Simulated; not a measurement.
# Mg4Be4N4, PBE: a self-consistent calculation at fixed positions

Program: an electronic-structure code (development build), plane waves with its own PAW datasets. The cell is a known structure type with other elements put in, then strained and with its atoms displaced. It was generated, and needn't be a real material.

## Input

Lengths are in Å, energies in eV and positions fractional. Keys for the starting density, mixing and convergence are left out.

```yaml
crystal:
  lattice:
    - [6.910247, -0.001797, 0.050917]
    - [-0.00088, 3.408473, 0.012478]
    - [0.035665, 0.017842, 4.903723]
  atoms:
    - { symbol: Mg, position: [0.147011, 0.259286, 0.024245] }
    - { symbol: Mg, position: [0.36139, 0.755432, 0.509571] }
    - { symbol: Mg, position: [0.638383, 0.259412, 0.480288] }
    - { symbol: Mg, position: [0.851046, 0.752361, 0.979972] }
    - { symbol: Be, position: [0.093324, 0.254159, 0.525731] }
    - { symbol: Be, position: [0.410254, 0.755897, 0.025952] }
    - { symbol: Be, position: [0.593627, 0.254001, 0.970677] }
    - { symbol: Be, position: [0.902014, 0.750117, 0.469392] }
    - { symbol: "N", position: [0.37616, 0.250857, 0.272122] }
    - { symbol: "N", position: [0.123959, 0.73776, 0.769056] }
    - { symbol: "N", position: [0.883934, 0.245374, 0.228414] }
    - { symbol: "N", position: [0.622812, 0.759118, 0.730636] }
kpoints:
  mp_grid: { grid: [3, 5, 4], shift: [0.5, 0.5, 0.5] }
magnetization:
  spin_polarized: false
scf:
  occupations: { method: fermi_dirac, width: 0.032 }
  lower_state_search: "off"
hamiltonian:
  pseudopotentials: { kind: paw }
  xc: pbe
basis:
  ecutwfc: 420
```

## Result

- Free energy: -9599.8857 eV per cell, -799.9905 eV per atom (its zero depends on the PAW datasets)
- Energy extrapolated to zero smearing: -9599.8791 eV per cell
- Valence electrons: 68
- k-points at the start of the run: 30
- Spin: not polarised

Electrons near each atom are the smooth valence density's integral over a sphere (radii in Å: Mg 1.40, Be 1.31, N 1.02). The spheres may overlap, only waves up to 11 Å⁻¹ are summed, and the values aren't ionic charges.

| Atom | Electrons |
|---|---|
| Mg 1 | 9.88 |
| Mg 2 | 9.88 |
| Mg 3 | 9.83 |
| Mg 4 | 9.84 |
| Be 5 | 2.08 |
| Be 6 | 2.12 |
| Be 7 | 2.12 |
| Be 8 | 2.07 |
| N 9 | 4.91 |
| N 10 | 4.85 |
| N 11 | 4.88 |
| N 12 | 4.90 |

Long-wave Fourier components of the smooth valence density, as its integral over the cell times exp(-iG·r), in electrons:

| h k l | d, Å | Re | Im |
|---|---|---|---|
| 1 0 0 | 6.910 | -0.78 | -0.06 |
| 0 0 1 | 4.903 | -0.08 | -0.76 |
| 1 0 1 | 4.027 | 17.3 | 0.22 |
| 1 0 -1 | 3.971 | 18.8 | 0.18 |
| 2 0 0 | 3.455 | -5.07 | -0.09 |
| 0 1 0 | 3.408 | -0.52 | 0.01 |
| 1 -1 0 | 3.058 | 0.33 | 0.54 |
| 1 1 0 | 3.056 | -1.04 | 0.08 |
| 2 0 1 | 2.844 | 8.50 | -0.28 |
| 0 1 1 | 2.808 | -15.9 | -0.02 |
| 2 0 -1 | 2.805 | -11.4 | 0.08 |
| 0 1 -1 | 2.789 | 15.6 | 0.01 |
| 1 1 1 | 2.609 | -19.9 | 0.34 |
| 1 -1 -1 | 2.595 | 18.5 | 1.30 |

This state isn't known to be the ground state.
